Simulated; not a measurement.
# Hg2Cs4S4, BLYP: a self-consistent calculation at fixed positions

Program: an electronic-structure code (development build), plane waves with its own PAW datasets. The cell is a known structure type with other elements put in, then strained and with its atoms displaced. It was generated, and needn't be a real material.

## Input

Lengths are in Å, energies in eV and positions fractional. Keys for the starting density, mixing and convergence are left out.

```yaml
crystal:
  lattice:
    - [8.462596, -0.038303, 0.10468]
    - [-0.048342, 9.945524, 0.007977]
    - [0.060253, 0.003638, 4.566563]
  atoms:
    - { symbol: Hg, position: [0.498665, 0.499799, 0.002038] }
    - { symbol: Hg, position: [0.018067, 0.002353, 0.013668] }
    - { symbol: Cs, position: [0.389179, 0.838288, 0.522291] }
    - { symbol: Cs, position: [0.597824, 0.182884, 0.505728] }
    - { symbol: Cs, position: [0.876452, 0.683016, 0.487363] }
    - { symbol: Cs, position: [0.110444, 0.331565, 0.487164] }
    - { symbol: S, position: [0.227487, 0.600744, 0.968877] }
    - { symbol: S, position: [0.77373, 0.388148, 0.979993] }
    - { symbol: S, position: [0.73184, 0.909797, 0.996546] }
    - { symbol: S, position: [0.254753, 0.086883, 0.975495] }
kpoints:
  mp_grid: { grid: [2, 2, 4], shift: [0.5, 0.0, 0.5] }
magnetization:
  spin_polarized: false
scf:
  occupations: { method: methfessel_paxton, width: 0.0401 }
  lower_state_search: "off"
hamiltonian:
  pseudopotentials: { kind: paw }
  xc: blyp
basis:
  ecutwfc: 420
```

## Result

- Free energy: -54074.0670 eV per cell, -5407.4067 eV per atom (its zero depends on the PAW datasets)
- Energy extrapolated to zero smearing: -54074.0670 eV per cell
- Valence electrons: 100
- k-points at the start of the run: 8
- Spin: not polarised

Electrons near each atom are the smooth valence density's integral over a sphere (radii in Å: Hg 1.40, Cs 1.40, S 1.32). The spheres may overlap, only waves up to 11 Å⁻¹ are summed, and the values aren't ionic charges.

| Atom | Electrons |
|---|---|
| Hg 1 | 18.50 |
| Hg 2 | 18.72 |
| Cs 3 | 6.69 |
| Cs 4 | 6.69 |
| Cs 5 | 6.69 |
| Cs 6 | 6.69 |
| S 7 | 5.18 |
| S 8 | 5.17 |
| S 9 | 5.19 |
| S 10 | 5.47 |

Long-wave Fourier components of the smooth valence density, as its integral over the cell times exp(-iG·r), in electrons:

| h k l | d, Å | Re | Im |
|---|---|---|---|
| 0 1 0 | 9.945 | 1.04 | -0.66 |
| 1 0 0 | 8.460 | -0.08 | -2.26 |
| 1 -1 0 | 6.474 | 23.9 | -2.14 |
| 1 1 0 | 6.414 | 23.9 | -2.21 |
| 0 2 0 | 4.973 | 26.2 | 1.32 |
| 0 0 1 | 4.566 | 27.9 | 0.63 |
| 1 -2 0 | 4.305 | 5.24 | -3.26 |
| 1 2 0 | 4.269 | -5.23 | -4.29 |
| 2 0 0 | 4.230 | 17.5 | -3.56 |
| 0 1 1 | 4.152 | 0.05 | -1.01 |
| 0 1 -1 | 4.146 | 0.61 | 0.51 |
| 1 0 1 | 4.061 | 1.85 | -3.91 |
| 1 0 -1 | 3.975 | -0.12 | 0.39 |
| 2 -1 0 | 3.906 | 13.7 | -1.78 |

This state isn't known to be the ground state.
